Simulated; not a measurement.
# NEr3In, PBE: a self-consistent calculation at fixed positions

Program: an electronic-structure code (development build), plane waves with its own PAW datasets. The cell is strained, with displaced atoms. It was generated, and needn't be a real material.

## Input

Lengths are in Å, energies in eV and positions fractional. Keys for the starting density, mixing and convergence are left out.

```yaml
crystal:
  lattice:
    - [4.502583, -0.011112, 0.064302]
    - [-0.011112, 4.673228, 0.07224]
    - [0.064302, 0.07224, 4.947836]
  atoms:
    - { symbol: "N", position: [0.537033, 0.501657, 0.4848] }
    - { symbol: Er, position: [0.491105, 0.539311, 0.987266] }
    - { symbol: Er, position: [0.014497, 0.503934, 0.47586] }
    - { symbol: Er, position: [0.458711, 0.027964, 0.484981] }
    - { symbol: In, position: [0.99503, 0.998692, 0.018474] }
kpoints:
  mp_grid: { grid: [4, 4, 4], shift: [0.5, 0.5, 0.5] }
magnetization:
  spin_polarized: false
scf:
  occupations: { method: fermi_dirac }
  lower_state_search: "off"
hamiltonian:
  pseudopotentials: { kind: paw }
  xc: pbe
basis:
  ecutwfc: 420
```

## Result

- Free energy: -42243.6970 eV per cell, -8448.7394 eV per atom (its zero depends on the PAW datasets)
- Energy extrapolated to zero smearing: -42242.9296 eV per cell
- Valence electrons: 84
- k-points at the start of the run: 32
- Spin: not polarised

Electrons near each atom are the smooth valence density's integral over a sphere (radii in Å: N 1.02, Er 1.40, In 1.40). The spheres may overlap, only waves up to 11 Å⁻¹ are summed, and the values aren't ionic charges.

| Atom | Electrons |
|---|---|
| N 1 | 4.91 |
| Er 2 | 20.08 |
| Er 3 | 20.27 |
| Er 4 | 20.18 |
| In 5 | 11.62 |

Long-wave Fourier components of the smooth valence density, as its integral over the cell times exp(-iG·r), in electrons:

| h k l | d, Å | Re | Im |
|---|---|---|---|
| 0 0 1 | 4.945 | -12.2 | -4.71 |
| 0 1 0 | 4.672 | -12.0 | 1.83 |
| 1 0 0 | 4.501 | -11.4 | -5.88 |
| 0 1 1 | 3.448 | -3.32 | 5.34 |
| 1 0 1 | 3.375 | -4.29 | 1.11 |
| 0 1 -1 | 3.346 | -2.36 | 7.04 |
| 1 0 -1 | 3.284 | -3.46 | 6.57 |
| 1 -1 0 | 3.250 | -2.78 | -1.53 |
| 1 1 0 | 3.233 | -3.69 | -2.95 |
| 1 1 1 | 2.757 | 44.6 | 1.35 |
| 1 -1 -1 | 2.718 | 43.1 | 6.55 |
| 1 -1 1 | 2.715 | 41.5 | 12.9 |
| 1 1 -1 | 2.657 | 42.8 | -5.18 |
| 0 0 2 | 2.472 | 45.8 | 7.30 |

This state isn't known to be the ground state.
